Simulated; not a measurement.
# Sr2PtBrO2, HSE06: a self-consistent calculation at fixed positions

Program: an electronic-structure code (development build), plane waves with its own PAW datasets. The cell is a known structure type with other elements put in, then strained and with its atoms displaced. It was generated, and needn't be a real material.

## Input

Lengths are in Å, energies in eV and positions fractional. Keys for the starting density, mixing and convergence are left out.

```yaml
crystal:
  lattice:
    - [2.022138, 3.480298, -0.023077]
    - [-1.963845, 3.446643, -0.024776]
    - [-1.979262, 1.072402, 9.41457]
  atoms:
    - { symbol: Sr, position: [0.83941, 0.485994, 0.231654] }
    - { symbol: Sr, position: [0.246741, 0.529569, 0.745481] }
    - { symbol: Pt, position: [0.486854, 0.95013, 0.507162] }
    - { symbol: Br, position: [0.041623, 0.940471, 0.01256] }
    - { symbol: O, position: [0.386839, 0.109689, 0.317281] }
    - { symbol: O, position: [0.545496, 0.909175, 0.675549] }
kpoints:
  mp_grid: { grid: [4, 4, 1], shift: [0, 0, 0] }
magnetization:
  spin_polarized: false
scf:
  occupations: { method: fermi_dirac }
hamiltonian:
  pseudopotentials: { kind: paw }
  xc: hse06
basis:
  ecutwfc: 420
```

## Result

The hybrid ran on the mesh above. Its free energy and density were then corrected to a 5×5×2 mesh, by adding the change that a PBE run showed between the two meshes.

- Free energy: -23540.5949 eV per cell, -3923.4325 eV per atom (its zero depends on the PAW datasets)
- Valence electrons: 57
- k-points at the start of the run: 10
- Spin: not polarised

Electrons near each atom are the smooth valence density's integral over a sphere (radii in Å: Sr 1.40, Pt 1.40, Br 1.40, O 0.95). The spheres may overlap, only waves up to 11 Å⁻¹ are summed, and the values aren't ionic charges.

| Atom | Electrons |
|---|---|
| Sr 1 | 8.37 |
| Sr 2 | 8.14 |
| Pt 3 | 18.42 |
| Br 4 | 6.18 |
| O 5 | 5.92 |
| O 6 | 6.13 |

Long-wave Fourier components of the smooth valence density, as its integral over the cell times exp(-iG·r), in electrons:

| h k l | d, Å | Re | Im |
|---|---|---|---|
| 0 0 1 | 9.423 | -15.0 | 0.14 |
| 0 0 2 | 4.711 | -1.05 | -4.39 |
| 1 0 0 | 3.451 | -14.0 | -4.60 |
| 1 1 0 | 3.443 | -18.7 | -5.28 |
| 0 1 1 | 3.401 | -18.7 | -1.86 |
| 1 0 -1 | 3.384 | 13.5 | 5.71 |
| 1 1 1 | 3.353 | 9.54 | 7.75 |
| 0 1 0 | 3.339 | 11.9 | 5.04 |
| 0 0 3 | 3.141 | -0.58 | 1.18 |
| 1 1 -1 | 3.127 | 24.9 | 2.07 |
| 1 0 1 | 3.114 | 22.7 | -2.54 |
| 0 1 2 | 3.076 | 22.6 | 4.06 |
| 1 0 -2 | 2.971 | -9.05 | -0.47 |
| 0 1 -1 | 2.942 | -4.80 | -2.79 |

This state isn't known to be the ground state.
